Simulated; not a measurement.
# I2F2Se2, Hartree-Fock: a self-consistent calculation at fixed positions

Program: an electronic-structure code (development build), plane waves with its own PAW datasets. The cell is a known structure type with other elements put in, then strained and with its atoms displaced. It was generated, and needn't be a real material.

## Input

Lengths are in Å, energies in eV and positions fractional. Keys for the starting density, mixing and convergence are left out.

```yaml
crystal:
  lattice:
    - [4.061095, 0.02071, -0.005701]
    - [0.017949, 3.535968, -0.029047]
    - [-0.011331, -0.066619, 8.042936]
  atoms:
    - { symbol: I, position: [0.014579, 0.484388, 0.158828] }
    - { symbol: I, position: [0.492408, 0.088285, 0.888539] }
    - { symbol: F, position: [0.982879, 0.981316, 0.987622] }
    - { symbol: F, position: [0.479104, 0.458297, 0.017991] }
    - { symbol: Se, position: [0.036722, 0.990688, 0.386251] }
    - { symbol: Se, position: [0.57025, 0.502696, 0.645476] }
kpoints:
  mp_grid: { grid: [3, 3, 1], shift: [0, 0, 0] }
magnetization:
  spin_polarized: false
scf:
  occupations: { method: gaussian, width: 0.2131 }
hamiltonian:
  pseudopotentials: { kind: paw }
  xc: hf
basis:
  ecutwfc: 420
```

## Result

The hybrid ran on the mesh above. Its free energy and density were then corrected to a 5×5×3 mesh, by adding the change that a PBE run showed between the two meshes.

- Free energy: -27341.9459 eV per cell, -4556.9910 eV per atom (its zero depends on the PAW datasets)
- Valence electrons: 80
- k-points at the start of the run: 5
- Spin: not polarised

Electrons near each atom are the smooth valence density's integral over a sphere (radii in Å: I 1.40, F 0.96, Se 1.40). The spheres may overlap, only waves up to 11 Å⁻¹ are summed, and the values aren't ionic charges.

| Atom | Electrons |
|---|---|
| I 1 | 15.23 |
| I 2 | 16.14 |
| F 3 | 7.01 |
| F 4 | 7.19 |
| Se 5 | 14.91 |
| Se 6 | 15.01 |

Long-wave Fourier components of the smooth valence density, as its integral over the cell times exp(-iG·r), in electrons:

| h k l | d, Å | Re | Im |
|---|---|---|---|
| 0 0 1 | 8.042 | 13.1 | -1.06 |
| 1 0 0 | 4.061 | 0.84 | 0.70 |
| 0 0 2 | 4.021 | 7.23 | 0.73 |
| 1 0 -1 | 3.629 | 1.98 | 29.9 |
| 1 0 1 | 3.621 | -11.0 | -34.1 |
| 0 1 0 | 3.535 | -1.47 | -6.97 |
| 0 1 -1 | 3.256 | -2.97 | -5.54 |
| 0 1 1 | 3.217 | 2.62 | -6.69 |
| 1 0 -2 | 2.861 | -7.76 | -4.27 |
| 1 0 2 | 2.853 | 4.46 | 1.81 |
| 0 0 3 | 2.681 | 11.1 | 1.49 |
| 1 1 0 | 2.680 | 11.7 | 1.25 |
| 0 1 -2 | 2.677 | 6.32 | -39.0 |
| 1 -1 0 | 2.653 | 12.6 | -11.0 |

This state isn't known to be the ground state.
